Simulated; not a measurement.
# F6LiTbRb2, PBE +U: a self-consistent calculation at fixed positions

Program: an electronic-structure code (development build), plane waves with its own PAW datasets. The cell is a known structure type with other elements put in, at an estimated volume. It was generated, and needn't be a real material.

## Input

Lengths are in Å, energies in eV and positions fractional. Keys for the starting density, mixing and convergence are left out.

```yaml
crystal:
  lattice:
    - [0.0, 4.34727719, 4.34727719]
    - [4.34727719, 0.0, 4.34727719]
    - [4.34727719, 4.34727719, 0.0]
  atoms:
    - { symbol: F, position: [0.756, 0.244, 0.244] }
    - { symbol: F, position: [0.244, 0.756, 0.244] }
    - { symbol: F, position: [0.244, 0.756, 0.756] }
    - { symbol: F, position: [0.756, 0.244, 0.756] }
    - { symbol: F, position: [0.244, 0.244, 0.756] }
    - { symbol: F, position: [0.756, 0.756, 0.244] }
    - { symbol: Li, position: [0.5, 0.5, 0.5] }
    - { symbol: Tb, position: [0.0, 0.0, 0.0] }
    - { symbol: Rb, position: [0.25, 0.25, 0.25] }
    - { symbol: Rb, position: [0.75, 0.75, 0.75] }
kpoints:
  mp_grid: { grid: [4, 4, 4], shift: [0.0, 0.0, 0.0] }
magnetization:
  spin_polarized: true
scf:
  occupations: { method: methfessel_paxton, width: 0.0492 }
hamiltonian:
  pseudopotentials: { kind: paw }
  xc: pbe
  hubbard:
    projectors: all-electron-ortho-atomic
    sites: [{ species: Tb, l: f, u: 4.9, j: 0.74 }]
basis:
  ecutwfc: 420
```

## Result

- Free energy: -21548.9712 eV per cell, -2154.8971 eV per atom (its zero depends on the PAW datasets)
- Energy extrapolated to zero smearing: -21548.9712 eV per cell
- Valence electrons: 82
- k-points at the start of the run: 8
- Spin: collinear
- Total spin moment of the cell: about 6.0 μB

Electrons near each atom are the smooth valence density's integral over a sphere (radii in Å: F 0.96, Li 1.40, Tb 1.40, Rb 1.40). The spheres may overlap, only waves up to 11 Å⁻¹ are summed, and the values aren't ionic charges. The spin moments are the program's own, from other spheres that don't overlap.

| Atom | Electrons | Spin moment, μB |
|---|---|---|
| F 1 | 6.73 | 0.00 |
| F 2 | 6.73 | 0.00 |
| F 3 | 6.73 | 0.00 |
| F 4 | 6.73 | 0.00 |
| F 5 | 6.73 | 0.00 |
| F 6 | 6.73 | 0.00 |
| Li 7 | 2.65 | 0.00 |
| Tb 8 | 17.20 | 5.81 |
| Rb 9 | 7.46 | 0.00 |
| Rb 10 | 7.46 | 0.00 |

Eigenvalues of the Hubbard occupation matrices (spin up; spin down):

- Tb 8 4f: 1.00 1.00 1.00 1.00 1.00 1.00 1.00; 0.01 0.01 0.01 0.03 0.03 0.03 1.00

Long-wave Fourier components of the smooth valence density, as its integral over the cell times exp(-iG·r), in electrons:

| h k l | d, Å | Re | Im |
|---|---|---|---|
| 0 0 1 | 5.020 | 14.4 | 0.00 |
| 0 1 0 | 5.020 | 14.4 | 0.00 |
| 1 0 0 | 5.020 | 14.4 | 0.00 |
| 1 1 1 | 5.020 | 14.4 | 0.00 |
| 0 1 1 | 4.347 | 17.4 | 0.00 |
| 1 0 1 | 4.347 | 17.4 | 0.00 |
| 1 1 0 | 4.347 | 17.4 | 0.00 |
| 1 2 1 | 3.074 | 11.1 | 0.00 |
| 2 1 1 | 3.074 | 11.1 | 0.00 |
| 0 1 -1 | 3.074 | 11.1 | 0.00 |
| 1 0 -1 | 3.074 | 11.1 | 0.00 |
| 1 1 2 | 3.074 | 11.1 | 0.00 |
| 1 -1 0 | 3.074 | 11.1 | 0.00 |
| 0 1 2 | 2.622 | 8.28 | 0.00 |

This state isn't known to be the ground state. An open f shell has many self-consistent states, and a run often ends in a higher one.
